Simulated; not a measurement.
# S8Ho6, r2SCAN: a self-consistent calculation at fixed positions

Program: an electronic-structure code (development build), plane waves with its own PAW datasets. The cell is a known structure type with other elements put in, at an estimated volume. It was generated, and needn't be a real material.

## Input

Lengths are in Å, energies in eV and positions fractional. Keys for the starting density, mixing and convergence are left out.

```yaml
crystal:
  lattice:
    - [-4.30557, 4.30557, 4.30557]
    - [4.30557, -4.30557, 4.30557]
    - [4.30557, 4.30557, -4.30557]
  atoms:
    - { symbol: S, position: [0.166, 0.166, 0.166] }
    - { symbol: S, position: [0.834, 0.5, 0.0] }
    - { symbol: S, position: [0.5, 0.0, 0.334] }
    - { symbol: S, position: [0.0, 0.834, 0.5] }
    - { symbol: S, position: [0.334, 0.5, 0.0] }
    - { symbol: S, position: [0.666, 0.666, 0.666] }
    - { symbol: S, position: [0.0, 0.334, 0.5] }
    - { symbol: S, position: [0.5, 0.0, 0.834] }
    - { symbol: Ho, position: [0.25, 0.625, 0.375] }
    - { symbol: Ho, position: [0.375, 0.25, 0.625] }
    - { symbol: Ho, position: [0.75, 0.875, 0.125] }
    - { symbol: Ho, position: [0.125, 0.75, 0.875] }
    - { symbol: Ho, position: [0.625, 0.375, 0.25] }
    - { symbol: Ho, position: [0.875, 0.125, 0.75] }
kpoints:
  mp_grid: { grid: [3, 3, 3], shift: [0.0, 0.0, 0.0] }
magnetization:
  spin_polarized: false
scf:
  occupations: { method: fermi_dirac, width: 0.0761 }
  lower_state_search: standard
hamiltonian:
  pseudopotentials: { kind: paw }
  xc: r2scan
basis:
  ecutwfc: 500
```

## Result

- Free energy: -75245.4279 eV per cell, -5374.6734 eV per atom (its zero depends on the PAW datasets)
- Energy extrapolated to zero smearing: -75244.5924 eV per cell
- Valence electrons: 174
- k-points at the start of the run: 14 (the crystal's symmetry wasn't imposed)
- Spin: not polarised

Electrons near each atom are the smooth valence density's integral over a sphere (radii in Å: S 1.32, Ho 1.40). The spheres may overlap, only waves up to 11 Å⁻¹ are summed, and the values aren't ionic charges.

| Atom | Electrons |
|---|---|
| S 1 | 5.37 |
| S 2 | 5.37 |
| S 3 | 5.37 |
| S 4 | 5.36 |
| S 5 | 5.37 |
| S 6 | 5.37 |
| S 7 | 5.36 |
| S 8 | 5.37 |
| Ho 9 | 18.71 |
| Ho 10 | 18.71 |
| Ho 11 | 18.71 |
| Ho 12 | 18.71 |
| Ho 13 | 18.71 |
| Ho 14 | 18.71 |

Long-wave Fourier components of the smooth valence density, as its integral over the cell times exp(-iG·r), in electrons:

| h k l | d, Å | Re | Im |
|---|---|---|---|
| 0 1 1 | 3.515 | 19.6 | 36.1 |
| 0 1 -2 | 3.515 | 19.6 | 36.1 |
| 0 2 -1 | 3.515 | -19.6 | 36.1 |
| 1 0 1 | 3.515 | 19.6 | 36.1 |
| 1 0 -2 | 3.515 | -19.6 | -36.1 |
| 1 1 0 | 3.515 | 19.6 | 36.1 |
| 1 1 -2 | 3.515 | -19.6 | -36.1 |
| 1 -2 0 | 3.515 | 19.6 | 36.1 |
| 1 -2 1 | 3.515 | -19.6 | -36.1 |
| 2 0 -1 | 3.515 | 19.6 | -36.1 |
| 2 -1 0 | 3.515 | -19.6 | 36.1 |
| 2 -1 -1 | 3.515 | -19.6 | 36.1 |
| 0 0 2 | 3.045 | -21.7 | 0.00 |
| 0 2 0 | 3.045 | -21.7 | 0.01 |

This state isn't known to be the ground state.
